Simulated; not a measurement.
# Cd2Fe2O6, a composed functional: a self-consistent calculation at fixed positions

Program: an electronic-structure code (development build), plane waves with its own PAW datasets. The cell is a known structure type with other elements put in, at an estimated volume. It was generated, and needn't be a real material.

## Input

Lengths are in Å, energies in eV and positions fractional. Keys for the starting density, mixing and convergence are left out.

```yaml
crystal:
  lattice:
    - [3.329993, 0.0, 0.0]
    - [-1.664997, 2.883862, 0.0]
    - [0.0, 0.0, 12.185953]
  atoms:
    - { symbol: Cd, position: [0.0, 0.0, 0.0] }
    - { symbol: Cd, position: [0.0, 0.0, 0.5] }
    - { symbol: Fe, position: [0.66667, 0.33333, 0.25] }
    - { symbol: Fe, position: [0.33333, 0.66667, 0.75] }
    - { symbol: O, position: [0.66667, 0.33333, 0.085] }
    - { symbol: O, position: [0.33333, 0.66667, 0.585] }
    - { symbol: O, position: [0.66667, 0.33333, 0.415] }
    - { symbol: O, position: [0.33333, 0.66667, 0.915] }
    - { symbol: O, position: [0.0, 0.0, 0.25] }
    - { symbol: O, position: [0.0, 0.0, 0.75] }
kpoints:
  mp_grid: { grid: [6, 6, 2], shift: [0.0, 0.0, 0.0] }
magnetization:
  spin_polarized: false
scf:
  occupations: { method: fermi_dirac }
  lower_state_search: "off"
hamiltonian:
  pseudopotentials: { kind: paw }
  xc: { exchange: { rpbe: 0.24, slater: 0.76 }, correlation: pbe }
basis:
  ecutwfc: 420
```

## Result

- Free energy: -28359.8104 eV per cell, -2835.9810 eV per atom (its zero depends on the PAW datasets)
- Energy extrapolated to zero smearing: -28359.5644 eV per cell
- Valence electrons: 108
- k-points at the start of the run: 14
- Spin: not polarised

Electrons near each atom are the smooth valence density's integral over a sphere (radii in Å: Cd 1.40, Fe 1.40, O 0.95). The spheres may overlap, only waves up to 11 Å⁻¹ are summed, and the values aren't ionic charges.

| Atom | Electrons |
|---|---|
| Cd 1 | 19.03 |
| Cd 2 | 19.03 |
| Fe 3 | 16.17 |
| Fe 4 | 16.17 |
| O 5 | 5.54 |
| O 6 | 5.54 |
| O 7 | 5.54 |
| O 8 | 5.54 |
| O 9 | 5.56 |
| O 10 | 5.56 |

Long-wave Fourier components of the smooth valence density, as its integral over the cell times exp(-iG·r), in electrons:

| h k l | d, Å | Re | Im |
|---|---|---|---|
| 0 0 2 | 6.093 | 6.56 | 0.00 |
| 0 0 4 | 3.046 | 48.9 | 0.00 |
| 0 1 0 | 2.884 | 15.1 | 0.00 |
| 1 0 0 | 2.884 | 15.1 | 0.00 |
| 1 -1 0 | 2.884 | 15.1 | 0.00 |
| 0 1 1 | 2.806 | -26.2 | 0.00 |
| 0 1 -1 | 2.806 | 26.2 | 0.00 |
| 1 0 1 | 2.806 | 26.2 | 0.00 |
| 1 0 -1 | 2.806 | -26.2 | 0.00 |
| 1 -1 1 | 2.806 | -26.2 | 0.00 |
| 1 -1 -1 | 2.806 | 26.2 | 0.00 |
| 0 1 2 | 2.607 | 22.8 | 0.00 |
| 0 1 -2 | 2.607 | 22.8 | 0.00 |
| 1 0 2 | 2.607 | 22.8 | 0.00 |

This state isn't known to be the ground state.
